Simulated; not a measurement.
# TaTe2O6, PBE: a self-consistent calculation at fixed positions

Program: an electronic-structure code (development build), plane waves with its own PAW datasets. The cell is a known structure type with other elements put in, then strained and with its atoms displaced. It was generated, and needn't be a real material.

## Input

Lengths are in Å, energies in eV and positions fractional. Keys for the starting density, mixing and convergence are left out.

```yaml
crystal:
  lattice:
    - [5.479374, 0.016933, -0.038131]
    - [-2.725018, 4.762656, 0.032616]
    - [-0.034149, 0.014013, 4.965371]
  atoms:
    - { symbol: Ta, position: [0.016492, 0.019906, 0.041414] }
    - { symbol: Te, position: [0.341159, 0.6499, 0.491701] }
    - { symbol: Te, position: [0.687383, 0.348967, 0.489448] }
    - { symbol: O, position: [0.339186, 0.970607, 0.241338] }
    - { symbol: O, position: [0.998205, 0.331925, 0.309157] }
    - { symbol: O, position: [0.617243, 0.597721, 0.26401] }
    - { symbol: O, position: [0.993315, 0.642595, 0.752662] }
    - { symbol: O, position: [0.675686, 0.997239, 0.726024] }
    - { symbol: O, position: [0.330973, 0.330886, 0.729988] }
kpoints:
  mp_grid: { grid: [4, 4, 4], shift: [0.5, 0.5, 0.5] }
magnetization:
  spin_polarized: false
scf:
  occupations: { method: fermi_dirac }
  lower_state_search: "off"
hamiltonian:
  pseudopotentials: { kind: paw }
  xc: pbe
basis:
  ecutwfc: 420
```

## Result

- Free energy: -27289.2091 eV per cell, -3032.1343 eV per atom (its zero depends on the PAW datasets)
- Energy extrapolated to zero smearing: -27289.1129 eV per cell
- Valence electrons: 81
- k-points at the start of the run: 32
- Spin: not polarised

Electrons near each atom are the smooth valence density's integral over a sphere (radii in Å: Ta 1.40, Te 1.40, O 0.95). The spheres may overlap, only waves up to 11 Å⁻¹ are summed, and the values aren't ionic charges.

| Atom | Electrons |
|---|---|
| Ta 1 | 10.66 |
| Te 2 | 14.30 |
| Te 3 | 14.40 |
| O 4 | 5.63 |
| O 5 | 5.78 |
| O 6 | 5.76 |
| O 7 | 5.58 |
| O 8 | 5.59 |
| O 9 | 5.63 |

Long-wave Fourier components of the smooth valence density, as its integral over the cell times exp(-iG·r), in electrons:

| h k l | d, Å | Re | Im |
|---|---|---|---|
| 0 0 1 | 4.965 | -19.2 | -3.41 |
| 0 1 0 | 4.771 | -7.39 | -2.22 |
| 1 0 0 | 4.764 | -3.28 | -0.54 |
| 1 -1 0 | 4.739 | -2.78 | 1.72 |
| 1 -1 -1 | 3.454 | 16.8 | -2.35 |
| 1 0 -1 | 3.454 | 16.8 | -2.87 |
| 0 1 1 | 3.450 | 19.6 | 0.71 |
| 0 1 -1 | 3.430 | 20.1 | 1.41 |
| 1 0 1 | 3.422 | 14.3 | -1.57 |
| 1 -1 1 | 3.403 | 15.2 | -3.76 |
| 1 1 0 | 2.758 | 12.9 | -4.01 |
| 1 -2 0 | 2.743 | 8.38 | 2.65 |
| 2 -1 0 | 2.740 | 9.55 | -3.12 |
| 0 0 2 | 2.482 | -1.68 | 0.16 |

This state isn't known to be the ground state.
